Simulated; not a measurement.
# Ge5Mn6ScIn, r2SCAN: a self-consistent calculation at fixed positions

Program: an electronic-structure code (development build), plane waves with its own PAW datasets. The cell is a crystal's, with a point defect. It was generated, and needn't be a real material.

## Input

Lengths are in Å, energies in eV and positions fractional. Keys for the starting density, mixing and convergence are left out.

```yaml
crystal:
  lattice:
    - [5.169444, 0.085001, 0.05819]
    - [-2.511109, 4.62366, 0.007669]
    - [0.091057, 0.066429, 8.033138]
  atoms:
    - { symbol: Ge, position: [0.99167, 0.990984, 0.160098] }
    - { symbol: Ge, position: [0.002073, 0.0067, 0.832169] }
    - { symbol: Mn, position: [0.512625, 0.999211, 0.245283] }
    - { symbol: Mn, position: [0.499075, 0.511371, 0.250828] }
    - { symbol: Mn, position: [0.994893, 0.492711, 0.254046] }
    - { symbol: Mn, position: [0.989428, 0.496008, 0.749875] }
    - { symbol: Mn, position: [0.503396, 0.503887, 0.741189] }
    - { symbol: Mn, position: [0.494761, 0.995052, 0.747694] }
    - { symbol: Sc, position: [0.00304, 0.989558, 0.497491] }
    - { symbol: In, position: [0.335481, 0.668137, 0.999594] }
    - { symbol: Ge, position: [0.669337, 0.336314, 0.994344] }
    - { symbol: Ge, position: [0.330455, 0.651265, 0.496784] }
    - { symbol: Ge, position: [0.656651, 0.328435, 0.503899] }
kpoints:
  mp_grid: { grid: [4, 4, 3], shift: [0.0, 0.5, 0.5] }
magnetization:
  spin_polarized: false
scf:
  occupations: { method: cold, width: 0.0316 }
  lower_state_search: "off"
hamiltonian:
  pseudopotentials: { kind: paw }
  xc: r2scan
basis:
  ecutwfc: 500
```

## Result

- Free energy: -52687.7053 eV per cell, -4052.9004 eV per atom (its zero depends on the PAW datasets)
- Energy extrapolated to zero smearing: -52687.7052 eV per cell
- Valence electrons: 184
- k-points at the start of the run: 24
- Spin: not polarised

Electrons near each atom are the smooth valence density's integral over a sphere (radii in Å: Ge 1.40, Mn 1.40, Sc 1.40, In 1.40). The spheres may overlap, only waves up to 11 Å⁻¹ are summed, and the values aren't ionic charges.

| Atom | Electrons |
|---|---|
| Ge 1 | 13.01 |
| Ge 2 | 13.00 |
| Mn 3 | 14.76 |
| Mn 4 | 14.85 |
| Mn 5 | 14.76 |
| Mn 6 | 14.80 |
| Mn 7 | 14.87 |
| Mn 8 | 14.78 |
| Sc 9 | 9.48 |
| In 10 | 11.91 |
| Ge 11 | 13.16 |
| Ge 12 | 13.28 |
| Ge 13 | 13.27 |

Long-wave Fourier components of the smooth valence density, as its integral over the cell times exp(-iG·r), in electrons:

| h k l | d, Å | Re | Im |
|---|---|---|---|
| 0 0 1 | 8.031 | 1.29 | 0.71 |
| 0 1 0 | 4.664 | -17.0 | -0.52 |
| 1 0 0 | 4.582 | -16.6 | 3.42 |
| 1 -1 0 | 4.460 | -14.9 | 0.11 |
| 0 1 1 | 4.061 | 8.08 | -1.12 |
| 1 0 1 | 4.027 | 5.80 | 2.43 |
| 0 0 2 | 4.015 | -32.5 | -1.20 |
| 0 1 -1 | 4.006 | 4.67 | -0.97 |
| 1 0 -1 | 3.934 | 4.86 | 2.67 |
| 1 -1 1 | 3.918 | 6.06 | -1.08 |
| 1 -1 -1 | 3.880 | 0.03 | -0.85 |
| 0 1 2 | 3.067 | -0.20 | -3.61 |
| 1 0 2 | 3.062 | 0.21 | 1.56 |
| 0 1 -2 | 3.020 | -1.66 | -1.56 |

This state isn't known to be the ground state.
